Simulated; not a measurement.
# Ni, PBE: a self-consistent calculation at fixed positions

Program: an electronic-structure code (development build), plane waves with its own PAW datasets. The system is an isolated atom, molecule or cluster in a periodic box.

## Input

Lengths are in Å, energies in eV and positions fractional. Keys for the starting density, mixing and convergence are left out.

```yaml
crystal:
  lattice:
    - [7.930604, 0.0, 0.0]
    - [0.0, 7.7627, 0.0]
    - [0.0, 0.0, 7.600791]
  atoms:
    - { symbol: Ni, position: [0.5, 0.5, 0.5], spin: 2.0 }
kpoints:
  mp_grid: { grid: [1, 1, 1], shift: [0.0, 0.0, 0.0] }
magnetization:
  spin_polarized: true
scf:
  occupations: { method: fermi_dirac, width: 0.0936 }
hamiltonian:
  pseudopotentials: { kind: paw }
  xc: pbe
basis:
  ecutwfc: 420
```

## Result

- Free energy: -5835.1391 eV per cell, -5835.1391 eV per atom (its zero depends on the PAW datasets)
- Energy extrapolated to zero smearing: -5835.0503 eV per cell
- Valence electrons: 18
- k-points at the start of the run: 1 (the crystal's symmetry wasn't imposed)
- Spin: collinear
- Total spin moment of the cell: about 2.0 μB

Electrons near each atom are the smooth valence density's integral over a sphere (radii in Å: Ni 1.38). The spheres may overlap, only waves up to 11 Å⁻¹ are summed, and the values aren't ionic charges. The spin moments are the program's own, from other spheres that don't overlap.

| Atom | Electrons | Spin moment, μB |
|---|---|---|
| Ni 1 | 16.78 | 1.99 |

Long-wave Fourier components of the smooth valence density, as its integral over the cell times exp(-iG·r), in electrons:

| h k l | d, Å | Re | Im |
|---|---|---|---|
| 1 0 0 | 7.931 | -17.1 | 0.00 |
| 0 1 0 | 7.763 | -17.1 | 0.00 |
| 0 0 1 | 7.601 | -17.0 | 0.00 |
| 1 1 0 | 5.548 | 16.3 | 0.00 |
| 1 -1 0 | 5.548 | 16.3 | 0.00 |
| 1 0 1 | 5.487 | 16.3 | 0.00 |
| 1 0 -1 | 5.487 | 16.3 | 0.00 |
| 0 1 1 | 5.431 | 16.2 | 0.00 |
| 0 1 -1 | 5.431 | 16.2 | 0.00 |
| 1 1 1 | 4.481 | -15.6 | 0.00 |
| 1 1 -1 | 4.481 | -15.6 | 0.00 |
| 1 -1 1 | 4.481 | -15.6 | 0.00 |
| 1 -1 -1 | 4.481 | -15.6 | 0.00 |
| 2 0 0 | 3.965 | 15.1 | 0.00 |

This state isn't known to be the ground state.
